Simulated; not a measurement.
# Co2F4, r2SCAN: a self-consistent calculation at fixed positions

Program: an electronic-structure code (development build), plane waves with its own PAW datasets. The cell is a known structure type with other elements put in, at an estimated volume. It was generated, and needn't be a real material.

## Input

Lengths are in Å, energies in eV and positions fractional. Keys for the starting density, mixing and convergence are left out.

```yaml
crystal:
  lattice:
    - [4.77940722, 0.0, 0.0]
    - [0.0, 4.77940722, 0.0]
    - [0.0, 0.0, 3.14175135]
  atoms:
    - { symbol: Co, position: [0.0, 0.0, 0.0], spin: 3.0 }
    - { symbol: Co, position: [0.5, 0.5, 0.5], spin: -3.0 }
    - { symbol: F, position: [0.304, 0.304, 0.0] }
    - { symbol: F, position: [0.696, 0.696, 0.0] }
    - { symbol: F, position: [0.804, 0.196, 0.5] }
    - { symbol: F, position: [0.196, 0.804, 0.5] }
kpoints:
  mp_grid: { grid: [4, 4, 6], shift: [0.0, 0.0, 0.5] }
magnetization:
  spin_polarized: true
scf:
  occupations: { method: fermi_dirac }
hamiltonian:
  pseudopotentials: { kind: paw }
  xc: r2scan
basis:
  ecutwfc: 500
```

## Result

- Free energy: -13503.9598 eV per cell, -2250.6600 eV per atom (its zero depends on the PAW datasets)
- Energy extrapolated to zero smearing: -13503.9596 eV per cell
- Valence electrons: 62
- k-points at the start of the run: 21
- Spin: collinear
- Total spin moment of the cell: about 0.0 μB

Electrons near each atom are the smooth valence density's integral over a sphere (radii in Å: Co 1.39, F 0.96). The spheres may overlap, only waves up to 11 Å⁻¹ are summed, and the values aren't ionic charges. The spin moments are the program's own, from other spheres that don't overlap.

| Atom | Electrons | Spin moment, μB |
|---|---|---|
| Co 1 | 16.34 | 2.62 |
| Co 2 | 16.34 | -2.62 |
| F 3 | 6.77 | -0.03 |
| F 4 | 6.77 | -0.03 |
| F 5 | 6.77 | 0.03 |
| F 6 | 6.77 | 0.03 |

Long-wave Fourier components of the smooth valence density, as its integral over the cell times exp(-iG·r), in electrons:

| h k l | d, Å | Re | Im |
|---|---|---|---|
| 1 1 0 | 3.380 | 28.7 | 0.00 |
| 1 -1 0 | 3.380 | 28.7 | 0.00 |
| 0 1 1 | 2.625 | 16.4 | 0.00 |
| 0 1 -1 | 2.625 | 16.4 | 0.00 |
| 1 0 1 | 2.625 | 16.4 | 0.00 |
| 1 0 -1 | 2.625 | 16.4 | 0.00 |
| 0 2 0 | 2.390 | 7.26 | 0.00 |
| 2 0 0 | 2.390 | 7.26 | 0.00 |
| 1 1 1 | 2.301 | -16.3 | 0.00 |
| 1 1 -1 | 2.301 | -16.3 | 0.00 |
| 1 -1 1 | 2.301 | 16.3 | 0.00 |
| 1 -1 -1 | 2.301 | 16.3 | 0.00 |
| 1 2 0 | 2.137 | 10.2 | 0.00 |
| 1 -2 0 | 2.137 | -10.2 | 0.00 |

This state isn't known to be the ground state.
